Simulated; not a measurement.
# Mn4Pt3RhN, r2SCAN: a self-consistent calculation at fixed positions

Program: an electronic-structure code (development build), plane waves with its own PAW datasets. The cell is a stack of two films. It was generated, and needn't be a real material.

## Input

Lengths are in Å, energies in eV and positions fractional. Keys for the starting density, mixing and convergence are left out.

```yaml
crystal:
  lattice:
    - [3.847353, -0.018837, -0.015084]
    - [-0.018837, 3.847452, 0.005722]
    - [-0.033495, 0.012705, 8.582522]
  atoms:
    - { symbol: Mn, position: [0.007744, 0.979405, 0.122899], spin: 4.5 }
    - { symbol: Pt, position: [0.499428, 0.528269, 0.121922], spin: 0.0 }
    - { symbol: Pt, position: [0.405542, 0.977154, 0.314695], spin: 0.0 }
    - { symbol: Pt, position: [0.946483, 0.461207, 0.329099], spin: 0.0 }
    - { symbol: Rh, position: [0.353643, 0.945098, 0.606636], spin: 1.0 }
    - { symbol: Mn, position: [0.432438, 0.452618, 0.837369], spin: 4.5 }
    - { symbol: Mn, position: [0.95187, 0.88598, 0.828459], spin: 4.5 }
    - { symbol: Mn, position: [0.011103, 0.464747, 0.572959], spin: 4.5 }
    - { symbol: "N", position: [0.950107, 0.424914, 0.84179], spin: 0.0 }
kpoints:
  mp_grid: { grid: [5, 5, 2], shift: [0.0, 0.5, 0.5] }
magnetization:
  spin_polarized: true
scf:
  occupations: { method: gaussian, width: 0.0212 }
hamiltonian:
  pseudopotentials: { kind: paw }
  xc: r2scan
total_charge: 2
basis:
  ecutwfc: 500
```

## Result

- Free energy: -60060.0630 eV per cell, -6673.3403 eV per atom (its zero depends on the PAW datasets)
- Energy extrapolated to zero smearing: -60060.0626 eV per cell
- Valence electrons: 134
- k-points at the start of the run: 25
- Spin: collinear
- Total spin moment of the cell: about -0.5 μB

Electrons near each atom are the smooth valence density's integral over a sphere (radii in Å: Mn 1.40, Pt 1.40, Rh 1.40, N 1.02). The spheres may overlap, only waves up to 11 Å⁻¹ are summed, and the values aren't ionic charges. The spin moments are the program's own, from other spheres that don't overlap.

| Atom | Electrons | Spin moment, μB |
|---|---|---|
| Mn 1 | 14.52 | -3.67 |
| Pt 2 | 17.19 | -0.06 |
| Pt 3 | 17.26 | -0.06 |
| Pt 4 | 17.34 | 0.00 |
| Rh 5 | 16.31 | 0.08 |
| Mn 6 | 14.81 | -2.92 |
| Mn 7 | 14.90 | 2.84 |
| Mn 8 | 14.86 | 3.13 |
| N 9 | 5.05 | -0.04 |

Long-wave Fourier components of the smooth valence density, as its integral over the cell times exp(-iG·r), in electrons:

| h k l | d, Å | Re | Im |
|---|---|---|---|
| 0 0 1 | 8.582 | -0.92 | -7.01 |
| 0 0 2 | 4.291 | -19.7 | -2.26 |
| 0 1 0 | 3.847 | -6.41 | 6.82 |
| 1 0 0 | 3.847 | 8.48 | -14.8 |
| 1 0 -1 | 3.521 | -8.34 | 4.37 |
| 0 1 1 | 3.514 | -4.55 | 0.83 |
| 0 1 -1 | 3.507 | -0.16 | 5.67 |
| 1 0 1 | 3.500 | -1.93 | 12.4 |
| 1 0 -2 | 2.876 | 10.3 | -3.46 |
| 0 1 2 | 2.869 | 0.12 | -9.16 |
| 0 0 3 | 2.861 | -14.4 | 8.70 |
| 0 1 -2 | 2.860 | -8.51 | 5.58 |
| 1 0 2 | 2.853 | -4.81 | 2.81 |
| 1 -1 0 | 2.734 | -1.53 | -9.90 |

This state isn't known to be the ground state.
